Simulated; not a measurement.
# Cu2S2Fe2O2, r2SCAN +U: a self-consistent calculation at fixed positions

Program: an electronic-structure code (development build), plane waves with its own PAW datasets. The cell matches entry 7129253 of the Crystallography Open Database, at 1.044 times its volume per atom.

## Input

Lengths are in Å, energies in eV and positions fractional. Keys for the starting density, mixing and convergence are left out.

```yaml
crystal:
  lattice:
    - [3.87706736, 0.0, 0.0]
    - [0.0, 3.87706736, 0.0]
    - [0.0, 0.0, 8.76978657]
  atoms:
    - { symbol: Cu, position: [0.75, 0.25, 0.5] }
    - { symbol: Cu, position: [0.25, 0.75, 0.5] }
    - { symbol: S, position: [0.25, 0.25, 0.3442] }
    - { symbol: S, position: [0.75, 0.75, 0.6558] }
    - { symbol: Fe, position: [0.25, 0.75, 0.0] }
    - { symbol: Fe, position: [0.75, 0.25, 0.0] }
    - { symbol: O, position: [0.25, 0.25, 0.9256] }
    - { symbol: O, position: [0.75, 0.75, 0.0744] }
kpoints:
  mp_grid: { grid: [5, 5, 2], shift: [0.5, 0.5, 0.0] }
magnetization:
  spin_polarized: true
scf:
  occupations: { method: fermi_dirac }
hamiltonian:
  pseudopotentials: { kind: paw }
  xc: r2scan
  hubbard:
    projectors: all-electron-ortho-atomic
    sites:
      - { species: Cu, l: d, u_eff: 4.92 }
      - { species: Fe, l: d, u_eff: 5.99 }
      - { species: O, l: p, u_eff: 3.65 }
basis:
  ecutwfc: 500
```

## Result

- Free energy: -25176.0250 eV per cell, -3147.0031 eV per atom (its zero depends on the PAW datasets)
- Energy extrapolated to zero smearing: -25175.9555 eV per cell
- Valence electrons: 94
- k-points at the start of the run: 26 (the crystal's symmetry wasn't imposed)
- Spin: collinear
- Total spin moment of the cell: about 0.0 μB

Electrons near each atom are the smooth valence density's integral over a sphere (radii in Å: Cu 1.40, S 1.32, Fe 1.40, O 0.95). The spheres may overlap, only waves up to 11 Å⁻¹ are summed, and the values aren't ionic charges. The spin moments are the program's own, from other spheres that don't overlap.

| Atom | Electrons | Spin moment, μB |
|---|---|---|
| Cu 1 | 18.64 | 0.00 |
| Cu 2 | 18.64 | 0.00 |
| S 3 | 5.24 | 0.00 |
| S 4 | 5.24 | 0.00 |
| Fe 5 | 15.40 | -3.48 |
| Fe 6 | 15.40 | 3.48 |
| O 7 | 5.80 | 0.00 |
| O 8 | 5.80 | 0.00 |

Long-wave Fourier components of the smooth valence density, as its integral over the cell times exp(-iG·r), in electrons:

| h k l | d, Å | Re | Im |
|---|---|---|---|
| 0 0 1 | 8.770 | -1.89 | 0.00 |
| 0 0 2 | 4.385 | 62.7 | 0.00 |
| 0 1 1 | 3.546 | -0.80 | 0.00 |
| 0 1 -1 | 3.546 | 0.80 | 0.00 |
| 1 0 1 | 3.546 | -0.80 | 0.00 |
| 1 0 -1 | 3.546 | 0.80 | 0.00 |
| 0 0 3 | 2.923 | -0.48 | 0.00 |
| 0 1 2 | 2.905 | 11.8 | 0.00 |
| 0 1 -2 | 2.905 | -11.8 | 0.00 |
| 1 0 2 | 2.905 | 11.8 | 0.00 |
| 1 0 -2 | 2.905 | -11.8 | 0.00 |
| 1 1 0 | 2.741 | 36.4 | 0.00 |
| 1 -1 0 | 2.741 | -36.4 | 0.00 |
| 1 1 1 | 2.617 | -11.6 | 0.00 |

This state isn't known to be the ground state.
